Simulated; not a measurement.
# Zn6P4, BLYP: a self-consistent calculation at fixed positions

Program: an electronic-structure code (development build), plane waves with its own PAW datasets. The cell is a slab in vacuum. It was generated, and needn't be a real material.

## Input

Lengths are in Å, energies in eV and positions fractional. Keys for the starting density, mixing and convergence are left out.

```yaml
crystal:
  lattice:
    - [5.630182, 0.0, 0.0]
    - [-0.120963, -5.859523, 0.0]
    - [0.0, 0.0, 14.768642]
  atoms:
    - { symbol: Zn, position: [0.52746, 0.96707, 0.137855] }
    - { symbol: Zn, position: [0.479588, 0.988134, 0.319519] }
    - { symbol: Zn, position: [0.985964, 0.468739, 0.135534] }
    - { symbol: Zn, position: [0.00119, 0.994095, 0.138343] }
    - { symbol: Zn, position: [0.9963, 0.510977, 0.314907] }
    - { symbol: Zn, position: [0.503848, 0.469353, 0.314118] }
    - { symbol: P, position: [0.234562, 0.282476, 0.046964] }
    - { symbol: P, position: [0.726738, 0.179962, 0.232127] }
    - { symbol: P, position: [0.751178, 0.755438, 0.040706] }
    - { symbol: P, position: [0.264591, 0.73671, 0.226658] }
kpoints:
  mp_grid: { grid: [3, 3, 1], shift: [0.5, 0.0, 0.0] }
magnetization:
  spin_polarized: false
scf:
  occupations: { method: fermi_dirac }
  lower_state_search: "off"
hamiltonian:
  pseudopotentials: { kind: paw }
  xc: blyp
basis:
  ecutwfc: 420
```

## Result

- Free energy: -23005.6753 eV per cell, -2300.5675 eV per atom (its zero depends on the PAW datasets)
- Energy extrapolated to zero smearing: -23005.5653 eV per cell
- Valence electrons: 92
- k-points at the start of the run: 5
- Spin: not polarised

Electrons near each atom are the smooth valence density's integral over a sphere (radii in Å: Zn 1.40, P 1.39). The spheres may overlap, only waves up to 11 Å⁻¹ are summed, and the values aren't ionic charges.

| Atom | Electrons |
|---|---|
| Zn 1 | 11.65 |
| Zn 2 | 11.36 |
| Zn 3 | 11.42 |
| Zn 4 | 11.42 |
| Zn 5 | 11.09 |
| Zn 6 | 11.12 |
| P 7 | 4.21 |
| P 8 | 4.84 |
| P 9 | 4.25 |
| P 10 | 4.64 |

Long-wave Fourier components of the smooth valence density, as its integral over the cell times exp(-iG·r), in electrons:

| h k l | d, Å | Re | Im |
|---|---|---|---|
| 0 0 1 | 14.769 | 19.3 | -71.1 |
| 0 0 2 | 7.384 | -28.5 | -14.9 |
| 0 1 0 | 5.859 | 0.86 | 0.44 |
| 1 0 0 | 5.629 | -0.26 | 1.87 |
| 0 1 1 | 5.447 | 10.1 | 1.18 |
| 0 1 -1 | 5.447 | 9.86 | 0.33 |
| 1 0 1 | 5.260 | 12.6 | 4.18 |
| 1 0 -1 | 5.260 | 10.3 | -0.17 |
| 0 0 3 | 4.923 | 5.02 | -5.01 |
| 0 1 2 | 4.590 | 4.60 | -16.2 |
| 0 1 -2 | 4.590 | 2.88 | 16.7 |
| 1 0 2 | 4.477 | 8.78 | -17.2 |
| 1 0 -2 | 4.477 | 3.40 | 17.6 |
| 1 -1 0 | 4.102 | -18.8 | 2.98 |

This state isn't known to be the ground state.
